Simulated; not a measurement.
# Cu4Si4Er4, PBE: a self-consistent calculation at fixed positions

Program: an electronic-structure code (development build), plane waves with its own PAW datasets. The cell is disordered. It was generated, and needn't be a real material.

## Input

Lengths are in Å, energies in eV and positions fractional. Keys for the starting density, mixing and convergence are left out.

```yaml
crystal:
  lattice:
    - [5.662004, -0.129147, -0.447506]
    - [-0.325236, 6.786535, 0.631711]
    - [-1.405868, 0.069424, 6.013961]
  atoms:
    - { symbol: Cu, position: [0.739027, 0.467794, 0.403303] }
    - { symbol: Cu, position: [0.305156, 0.556272, 0.329043] }
    - { symbol: Cu, position: [0.461151, 0.239301, 0.140779] }
    - { symbol: Cu, position: [0.594076, 0.500192, 0.778728] }
    - { symbol: Si, position: [0.24845, 0.635486, 0.888401] }
    - { symbol: Si, position: [0.959695, 0.711057, 0.064121] }
    - { symbol: Si, position: [0.680443, 0.1617, 0.700167] }
    - { symbol: Si, position: [0.59585, 0.782419, 0.104395] }
    - { symbol: Er, position: [0.148399, 0.265516, 0.688594] }
    - { symbol: Er, position: [0.848803, 0.826122, 0.613181] }
    - { symbol: Er, position: [0.298067, 0.947418, 0.426745] }
    - { symbol: Er, position: [0.94956, 0.27284, 0.114985] }
kpoints:
  mp_grid: { grid: [4, 3, 3], shift: [0.5, 0.0, 0.0] }
magnetization:
  spin_polarized: false
scf:
  occupations: { method: fermi_dirac }
  lower_state_search: "off"
hamiltonian:
  pseudopotentials: { kind: paw }
  xc: pbe
basis:
  ecutwfc: 420
```

## Result

- Free energy: -77386.9211 eV per cell, -6448.9101 eV per atom (its zero depends on the PAW datasets)
- Energy extrapolated to zero smearing: -77385.8796 eV per cell
- Valence electrons: 180
- k-points at the start of the run: 18
- Spin: not polarised

Electrons near each atom are the smooth valence density's integral over a sphere (radii in Å: Cu 1.40, Si 1.40, Er 1.40). The spheres may overlap, only waves up to 11 Å⁻¹ are summed, and the values aren't ionic charges.

| Atom | Electrons |
|---|---|
| Cu 1 | 18.55 |
| Cu 2 | 18.60 |
| Cu 3 | 18.44 |
| Cu 4 | 18.58 |
| Si 5 | 3.61 |
| Si 6 | 3.62 |
| Si 7 | 3.41 |
| Si 8 | 3.40 |
| Er 9 | 20.17 |
| Er 10 | 20.23 |
| Er 11 | 20.17 |
| Er 12 | 20.16 |

Long-wave Fourier components of the smooth valence density, as its integral over the cell times exp(-iG·r), in electrons:

| h k l | d, Å | Re | Im |
|---|---|---|---|
| 0 1 0 | 6.774 | -28.4 | -24.9 |
| 0 0 1 | 5.859 | -26.9 | -10.8 |
| 1 0 0 | 5.407 | -4.46 | -3.49 |
| 1 0 -1 | 4.739 | 13.8 | -5.95 |
| 0 1 1 | 4.651 | -15.5 | -24.7 |
| 1 -1 0 | 4.323 | 23.5 | -13.0 |
| 0 1 -1 | 4.240 | 4.49 | -32.1 |
| 1 1 0 | 4.135 | 4.50 | -20.9 |
| 1 -1 -1 | 4.113 | -3.86 | -25.8 |
| 1 1 -1 | 3.688 | 2.26 | 22.0 |
| 1 0 1 | 3.489 | -18.0 | 15.9 |
| 0 2 0 | 3.387 | -4.69 | 20.9 |
| 1 1 1 | 3.135 | 3.62 | -1.61 |
| 1 -1 1 | 3.069 | -10.0 | 50.1 |

This state isn't known to be the ground state.
